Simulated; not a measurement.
# AlLiSiNiGeLu, a composed functional: a self-consistent calculation at fixed positions

Program: an electronic-structure code (development build), plane waves with its own PAW datasets. The cell is a stack of two films. It was generated, and needn't be a real material.

## Input

Lengths are in Å, energies in eV and positions fractional. Keys for the starting density, mixing and convergence are left out.

```yaml
crystal:
  lattice:
    - [4.269442, -0.074601, -0.091942]
    - [2.070114, 3.636604, -0.032488]
    - [-0.169906, 0.02877, 7.761108]
  atoms:
    - { symbol: Al, position: [0.228167, 0.787277, 0.072511] }
    - { symbol: Li, position: [0.928834, 0.480162, 0.342844] }
    - { symbol: Si, position: [0.55268, 0.137526, 0.223061] }
    - { symbol: Ni, position: [0.669439, 0.217957, 0.713911] }
    - { symbol: Ge, position: [0.017123, 0.550956, 0.80413] }
    - { symbol: Lu, position: [0.376113, 0.878176, 0.566218] }
kpoints:
  mp_grid: { grid: [5, 5, 3], shift: [0.5, 0.5, 0.5] }
magnetization:
  spin_polarized: false
scf:
  occupations: { method: fermi_dirac, width: 0.0357 }
  lower_state_search: "off"
hamiltonian:
  pseudopotentials: { kind: paw }
  xc: { exchange: pbe, correlation: none }
basis:
  ecutwfc: 420
```

## Result

- Free energy: -26020.4671 eV per cell, -4336.7445 eV per atom (its zero depends on the PAW datasets)
- Energy extrapolated to zero smearing: -26020.4601 eV per cell
- Valence electrons: 67
- k-points at the start of the run: 38
- Spin: not polarised

Electrons near each atom are the smooth valence density's integral over a sphere (radii in Å: Al 1.40, Li 1.40, Si 1.40, Ni 1.38, Ge 1.40, Lu 1.40). The spheres may overlap, only waves up to 11 Å⁻¹ are summed, and the values aren't ionic charges.

| Atom | Electrons |
|---|---|
| Al 1 | 1.88 |
| Li 2 | 2.79 |
| Si 3 | 3.18 |
| Ni 4 | 17.71 |
| Ge 5 | 13.00 |
| Lu 6 | 22.93 |

Long-wave Fourier components of the smooth valence density, as its integral over the cell times exp(-iG·r), in electrons:

| h k l | d, Å | Re | Im |
|---|---|---|---|
| 0 0 1 | 7.755 | -19.6 | 31.9 |
| 0 0 2 | 3.878 | -11.1 | -13.8 |
| 1 0 0 | 3.745 | -9.91 | -1.03 |
| 0 1 0 | 3.672 | 5.83 | 1.29 |
| 1 1 0 | 3.633 | -0.51 | -4.33 |
| 1 0 -1 | 3.428 | 21.1 | 10.0 |
| 1 1 -1 | 3.334 | 1.65 | 13.5 |
| 0 1 1 | 3.327 | -10.0 | -7.13 |
| 1 0 1 | 3.319 | 10.6 | 4.87 |
| 0 1 -1 | 3.311 | -19.0 | -6.15 |
| 1 1 1 | 3.248 | -8.98 | 19.6 |
| 1 0 -2 | 2.751 | -5.46 | -36.6 |
| 1 1 -2 | 2.697 | 7.85 | -10.8 |
| 0 1 2 | 2.675 | 13.5 | 0.45 |

This state isn't known to be the ground state.
